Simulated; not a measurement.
# P6Tl6B2, r2SCAN: a self-consistent calculation at fixed positions

Program: an electronic-structure code (development build), plane waves with its own PAW datasets. The cell is a known structure type with other elements put in, at an estimated volume. It was generated, and needn't be a real material.

## Input

Lengths are in Å, energies in eV and positions fractional. Keys for the starting density, mixing and convergence are left out.

```yaml
crystal:
  lattice:
    - [5.258817, 0.0, 0.0]
    - [0.0, 9.574328, 0.0]
    - [-0.858021, 0.0, 6.439108]
  atoms:
    - { symbol: P, position: [0.6911, 0.25, 0.4512] }
    - { symbol: P, position: [0.3089, 0.75, 0.5488] }
    - { symbol: P, position: [0.2496, 0.0821, 0.1689] }
    - { symbol: P, position: [0.7504, 0.5821, 0.8311] }
    - { symbol: P, position: [0.7504, 0.9179, 0.8311] }
    - { symbol: P, position: [0.2496, 0.4179, 0.1689] }
    - { symbol: Tl, position: [0.7322, 0.5582, 0.3327] }
    - { symbol: Tl, position: [0.2678, 0.0582, 0.6673] }
    - { symbol: Tl, position: [0.2678, 0.4418, 0.6673] }
    - { symbol: Tl, position: [0.7322, 0.9418, 0.3327] }
    - { symbol: Tl, position: [0.8088, 0.25, 0.981] }
    - { symbol: Tl, position: [0.1912, 0.75, 0.019] }
    - { symbol: B, position: [0.399, 0.25, 0.254] }
    - { symbol: B, position: [0.601, 0.75, 0.746] }
kpoints:
  mp_grid: { grid: [4, 2, 3], shift: [0.0, 0.5, 0.0] }
magnetization:
  spin_polarized: false
scf:
  occupations: { method: fermi_dirac, width: 0.0503 }
  lower_state_search: "off"
hamiltonian:
  pseudopotentials: { kind: paw }
  xc: r2scan
basis:
  ecutwfc: 500
```

## Result

- Free energy: -73615.0160 eV per cell, -5258.2154 eV per atom (its zero depends on the PAW datasets)
- Energy extrapolated to zero smearing: -73614.9613 eV per cell
- Valence electrons: 114
- k-points at the start of the run: 7
- Spin: not polarised

Electrons near each atom are the smooth valence density's integral over a sphere (radii in Å: P 1.39, Tl 1.40, B 1.15). The spheres may overlap, only waves up to 11 Å⁻¹ are summed, and the values aren't ionic charges.

| Atom | Electrons |
|---|---|
| P 1 | 4.45 |
| P 2 | 4.45 |
| P 3 | 4.51 |
| P 4 | 4.51 |
| P 5 | 4.51 |
| P 6 | 4.51 |
| Tl 7 | 11.19 |
| Tl 8 | 11.19 |
| Tl 9 | 11.19 |
| Tl 10 | 11.19 |
| Tl 11 | 11.19 |
| Tl 12 | 11.19 |
| B 13 | 3.32 |
| B 14 | 3.32 |

Long-wave Fourier components of the smooth valence density, as its integral over the cell times exp(-iG·r), in electrons:

| h k l | d, Å | Re | Im |
|---|---|---|---|
| 0 1 1 | 5.343 | 2.17 | 0.00 |
| 0 1 -1 | 5.343 | -2.17 | 0.00 |
| 1 0 0 | 5.213 | -3.38 | 0.00 |
| 0 2 0 | 4.787 | 5.41 | 0.00 |
| 1 1 0 | 4.578 | 1.35 | 0.00 |
| 1 -1 0 | 4.578 | -1.35 | 0.00 |
| 1 0 -1 | 4.342 | -7.64 | 0.00 |
| 1 1 -1 | 3.954 | 11.7 | 0.00 |
| 1 -1 -1 | 3.954 | -11.7 | 0.00 |
| 0 2 1 | 3.842 | -21.8 | 0.00 |
| 0 2 -1 | 3.842 | -21.8 | 0.00 |
| 1 0 1 | 3.813 | 27.3 | 0.00 |
| 1 1 1 | 3.542 | 16.9 | 0.00 |
| 1 -1 1 | 3.542 | -16.9 | 0.00 |

This state isn't known to be the ground state.
